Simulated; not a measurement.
# H4Mg2Sn3Y, PBE: a self-consistent calculation at fixed positions

Program: an electronic-structure code (development build), plane waves with its own PAW datasets. The cell is a stack of two films. It was generated, and needn't be a real material.

## Input

Lengths are in Å, energies in eV and positions fractional. Keys for the starting density, mixing and convergence are left out.

```yaml
crystal:
  lattice:
    - [4.580514, -0.001822, -0.003383]
    - [0.001822, -4.559366, 0.002811]
    - [-0.006131, -0.005094, 8.281408]
  atoms:
    - { symbol: H, position: [0.446215, 0.831258, 0.088338] }
    - { symbol: H, position: [0.949384, 0.796555, 0.269447] }
    - { symbol: H, position: [0.83466, 0.215404, 0.075552] }
    - { symbol: H, position: [0.340225, 0.340529, 0.255489] }
    - { symbol: Mg, position: [0.125394, 0.56801, 0.098946] }
    - { symbol: Mg, position: [0.612572, 0.034611, 0.2499] }
    - { symbol: Sn, position: [0.901634, 0.025181, 0.54947] }
    - { symbol: Sn, position: [0.407042, 0.005641, 0.842656] }
    - { symbol: Sn, position: [0.391607, 0.52621, 0.548599] }
    - { symbol: "Y", position: [0.875749, 0.556187, 0.834655] }
kpoints:
  mp_grid: { grid: [4, 4, 2], shift: [0.5, 0.0, 0.0] }
magnetization:
  spin_polarized: false
scf:
  occupations: { method: fermi_dirac }
  lower_state_search: "off"
hamiltonian:
  pseudopotentials: { kind: paw }
  xc: pbe
basis:
  ecutwfc: 420
```

## Result

- Free energy: -25830.7900 eV per cell, -2583.0790 eV per atom (its zero depends on the PAW datasets)
- Energy extrapolated to zero smearing: -25830.7224 eV per cell
- Valence electrons: 77
- k-points at the start of the run: 16
- Spin: not polarised

Electrons near each atom are the smooth valence density's integral over a sphere (radii in Å: H 0.66, Mg 1.40, Sn 1.40, Y 1.40). The spheres may overlap, only waves up to 11 Å⁻¹ are summed, and the values aren't ionic charges.

| Atom | Electrons |
|---|---|
| H 1 | 0.69 |
| H 2 | 0.65 |
| H 3 | 0.63 |
| H 4 | 0.66 |
| Mg 5 | 9.15 |
| Mg 6 | 9.08 |
| Sn 7 | 12.22 |
| Sn 8 | 12.26 |
| Sn 9 | 12.15 |
| Y 10 | 9.01 |

Long-wave Fourier components of the smooth valence density, as its integral over the cell times exp(-iG·r), in electrons:

| h k l | d, Å | Re | Im |
|---|---|---|---|
| 0 0 1 | 8.281 | -3.31 | 9.20 |
| 1 0 0 | 4.580 | -3.57 | -1.60 |
| 0 1 0 | 4.559 | 4.57 | 3.96 |
| 0 0 2 | 4.141 | 2.81 | -5.05 |
| 1 0 -1 | 4.011 | -0.44 | -4.39 |
| 1 0 1 | 4.006 | 3.86 | -4.30 |
| 0 1 1 | 3.996 | -4.60 | 2.61 |
| 0 1 -1 | 3.992 | -1.59 | 4.15 |
| 1 1 0 | 3.233 | -3.90 | 14.5 |
| 1 -1 0 | 3.230 | -10.7 | 8.78 |
| 1 0 -2 | 3.074 | 11.6 | 1.56 |
| 1 0 2 | 3.069 | 4.08 | -13.6 |
| 0 1 2 | 3.067 | -8.14 | 10.4 |
| 0 1 -2 | 3.063 | -10.8 | -7.41 |

This state isn't known to be the ground state.
